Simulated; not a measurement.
# Br2O2Sc2, PBE: a self-consistent calculation at fixed positions

Program: an electronic-structure code (development build), plane waves with its own PAW datasets. The cell is strained, with displaced atoms. It was generated, and needn't be a real material.

## Input

Lengths are in Å, energies in eV and positions fractional. Keys for the starting density, mixing and convergence are left out.

```yaml
crystal:
  lattice:
    - [3.561427, -0.034129, -0.028834]
    - [-0.038011, 3.983954, 0.021142]
    - [-0.070654, 0.046514, 9.002457]
  atoms:
    - { symbol: Br, position: [0.247436, 0.250336, 0.16877] }
    - { symbol: Br, position: [0.752887, 0.757699, 0.832357] }
    - { symbol: O, position: [0.748174, 0.751866, 0.471458] }
    - { symbol: O, position: [0.260411, 0.250359, 0.53472] }
    - { symbol: Sc, position: [0.755097, 0.250476, 0.390196] }
    - { symbol: Sc, position: [0.242539, 0.754915, 0.607522] }
kpoints:
  mp_grid: { grid: [5, 5, 2], shift: [0.0, 0.0, 0.0] }
magnetization:
  spin_polarized: false
scf:
  occupations: { method: fermi_dirac }
  lower_state_search: "off"
hamiltonian:
  pseudopotentials: { kind: paw }
  xc: pbe
basis:
  ecutwfc: 420
```

## Result

- Free energy: -10984.5271 eV per cell, -1830.7545 eV per atom (its zero depends on the PAW datasets)
- Energy extrapolated to zero smearing: -10984.5271 eV per cell
- Valence electrons: 48
- k-points at the start of the run: 26
- Spin: not polarised

Electrons near each atom are the smooth valence density's integral over a sphere (radii in Å: Br 1.40, O 0.95, Sc 1.40). The spheres may overlap, only waves up to 11 Å⁻¹ are summed, and the values aren't ionic charges.

| Atom | Electrons |
|---|---|
| Br 1 | 6.11 |
| Br 2 | 6.11 |
| O 3 | 5.73 |
| O 4 | 5.72 |
| Sc 5 | 9.72 |
| Sc 6 | 9.79 |

Long-wave Fourier components of the smooth valence density, as the integral over the cell of the density times exp(-iG·r), in electrons:

| h k l | d, Å | Re | Im |
|---|---|---|---|
| 0 0 1 | 9.001 | -20.8 | 0.11 |
| 0 0 2 | 4.501 | 8.26 | -0.29 |
| 0 1 0 | 3.983 | 0.47 | -0.01 |
| 0 1 1 | 3.656 | -14.0 | 0.24 |
| 0 1 -1 | 3.629 | 13.7 | -0.38 |
| 1 0 0 | 3.561 | 0.30 | 0.01 |
| 1 0 -1 | 3.329 | -4.38 | 0.04 |
| 1 0 1 | 3.293 | 4.40 | 0.05 |
| 0 0 3 | 3.000 | -7.58 | 0.63 |
| 0 1 2 | 2.998 | 4.00 | 0.29 |
| 0 1 -2 | 2.968 | -4.00 | 0.42 |
| 1 0 -2 | 2.814 | 19.0 | -0.02 |
| 1 0 2 | 2.771 | -19.1 | 0.03 |
| 1 -1 0 | 2.680 | 1.54 | -0.34 |

This state isn't known to be the ground state.
